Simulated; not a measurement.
# Yb6P6, a composed functional: a self-consistent calculation at fixed positions

Program: an electronic-structure code (development build), plane waves with its own PAW datasets. The cell is a known structure type with other elements put in, then strained and with its atoms displaced. It was generated, and needn't be a real material.

## Input

Lengths are in Å, energies in eV and positions fractional. Keys for the starting density, mixing and convergence are left out.

```yaml
crystal:
  lattice:
    - [7.403431, -0.006041, -0.010839]
    - [-3.706948, 6.443059, 0.004545]
    - [-0.008159, -0.00076, 5.596977]
  atoms:
    - { symbol: Yb, position: [0.591233, 0.999428, 0.46325] }
    - { symbol: Yb, position: [0.29724, 0.350936, 0.476427] }
    - { symbol: Yb, position: [0.004054, 0.663395, 0.578606] }
    - { symbol: P, position: [0.971501, 0.983739, 0.307691] }
    - { symbol: P, position: [0.969629, 0.976353, 0.719063] }
    - { symbol: Yb, position: [0.383602, 0.028113, 0.984919] }
    - { symbol: Yb, position: [0.698577, 0.674103, 0.037642] }
    - { symbol: Yb, position: [0.979161, 0.321696, 0.052204] }
    - { symbol: P, position: [0.3748, 0.708841, 0.245585] }
    - { symbol: P, position: [0.362367, 0.641068, 0.758961] }
    - { symbol: P, position: [0.690319, 0.36508, 0.216383] }
    - { symbol: P, position: [0.669644, 0.323422, 0.719301] }
kpoints:
  mp_grid: { grid: [3, 3, 3], shift: [0.5, 0.5, 0.0] }
magnetization:
  spin_polarized: false
scf:
  occupations: { method: fermi_dirac, width: 0.0587 }
  lower_state_search: "off"
hamiltonian:
  pseudopotentials: { kind: paw }
  xc:
    exchange: { pbe: { weight: 1.0, kappa: 1.06, mu: 0.1531 } }
    correlation: { pbe: { weight: 1.0, beta: 0.0416 } }
basis:
  ecutwfc: 420
```

## Result

- Free energy: -86842.8175 eV per cell, -7236.9015 eV per atom (its zero depends on the PAW datasets)
- Energy extrapolated to zero smearing: -86842.7590 eV per cell
- Valence electrons: 174
- k-points at the start of the run: 14
- Spin: not polarised

Electrons near each atom are the smooth valence density's integral over a sphere (radii in Å: Yb 1.40, P 1.39). The spheres may overlap, only waves up to 11 Å⁻¹ are summed, and the values aren't ionic charges.

| Atom | Electrons |
|---|---|
| Yb 1 | 22.39 |
| Yb 2 | 22.17 |
| Yb 3 | 22.17 |
| P 4 | 4.65 |
| P 5 | 4.61 |
| Yb 6 | 22.15 |
| Yb 7 | 22.25 |
| Yb 8 | 22.14 |
| P 9 | 4.76 |
| P 10 | 4.54 |
| P 11 | 4.75 |
| P 12 | 4.63 |

Long-wave Fourier components of the smooth valence density, as its integral over the cell times exp(-iG·r), in electrons:

| h k l | d, Å | Re | Im |
|---|---|---|---|
| 0 1 0 | 6.440 | -0.50 | -1.46 |
| 1 -1 0 | 6.423 | -12.1 | -0.49 |
| 1 0 0 | 6.414 | -5.45 | 2.35 |
| 0 0 1 | 5.597 | -0.20 | -7.47 |
| 0 1 -1 | 4.225 | 12.2 | -1.04 |
| 1 -1 -1 | 4.225 | -14.7 | 0.26 |
| 0 1 1 | 4.224 | -8.73 | -3.68 |
| 1 0 -1 | 4.223 | -6.06 | 7.94 |
| 1 -1 1 | 4.215 | 18.5 | -10.3 |
| 1 0 1 | 4.212 | 6.99 | 23.1 |
| 1 -2 0 | 3.717 | -52.2 | -10.6 |
| 1 1 0 | 3.711 | -54.7 | -0.29 |
| 2 -1 0 | 3.702 | -3.12 | -1.33 |
| 0 2 0 | 3.220 | -0.21 | -3.45 |

This state isn't known to be the ground state.
